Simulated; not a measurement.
# Pu2SO2, r2SCAN: a self-consistent calculation at fixed positions

Program: an electronic-structure code (development build), plane waves with its own PAW datasets. The cell matches entry 2310990 of the Crystallography Open Database, at 1.010 times its volume per atom.

## Input

Lengths are in Å, energies in eV and positions fractional. Keys for the starting density, mixing and convergence are left out.

```yaml
crystal:
  lattice:
    - [3.93977173, 0.0, 0.0]
    - [-1.96988587, 3.41194064, 0.0]
    - [0.0, 0.0, 6.81107978]
  atoms:
    - { symbol: Pu, position: [0.3333, 0.6667, 0.29] }
    - { symbol: Pu, position: [0.6667, 0.3333, 0.71] }
    - { symbol: S, position: [0.0, 0.0, 0.0] }
    - { symbol: O, position: [0.3333, 0.6667, 0.64] }
    - { symbol: O, position: [0.6667, 0.3333, 0.36] }
kpoints:
  mp_grid: { grid: [5, 5, 3], shift: [0.0, 0.0, 0.0] }
magnetization:
  spin_polarized: false
scf:
  occupations: { method: fermi_dirac }
  lower_state_search: standard
hamiltonian:
  pseudopotentials: { kind: paw }
  xc: r2scan
basis:
  ecutwfc: 500
```

## Result

- Free energy: -32204.0930 eV per cell, -6440.8186 eV per atom (its zero depends on the PAW datasets)
- Energy extrapolated to zero smearing: -32203.8857 eV per cell
- Valence electrons: 50
- k-points at the start of the run: 38 (the crystal's symmetry wasn't imposed)
- Spin: not polarised

Electrons near each atom are the smooth valence density's integral over a sphere (radii in Å: Pu 1.40, S 1.32, O 0.95). The spheres may overlap, only waves up to 11 Å⁻¹ are summed, and the values aren't ionic charges.

| Atom | Electrons |
|---|---|
| Pu 1 | 13.21 |
| Pu 2 | 13.21 |
| S 3 | 5.38 |
| O 4 | 5.74 |
| O 5 | 5.74 |

Long-wave Fourier components of the smooth valence density, as the integral over the cell of the density times exp(-iG·r), in electrons:

| h k l | d, Å | Re | Im |
|---|---|---|---|
| 0 0 1 | 6.811 | -8.74 | 0.00 |
| 1 -1 0 | 3.412 | -10.2 | 0.03 |
| 1 0 0 | 3.412 | -10.2 | -0.03 |
| 0 1 0 | 3.412 | -10.2 | 0.03 |
| 0 0 2 | 3.405 | -13.6 | -0.07 |
| 1 -1 1 | 3.051 | 14.2 | 0.00 |
| 1 -1 -1 | 3.051 | 0.97 | 0.00 |
| 1 0 1 | 3.051 | 0.96 | 0.00 |
| 1 0 -1 | 3.051 | 14.2 | 0.00 |
| 0 1 1 | 3.051 | 14.2 | 0.00 |
| 0 1 -1 | 3.051 | 0.96 | 0.01 |
| 1 -1 2 | 2.410 | 8.89 | 0.01 |
| 1 -1 -2 | 2.410 | 4.92 | -0.02 |
| 1 0 2 | 2.410 | 4.92 | 0.02 |

This state isn't known to be the ground state.
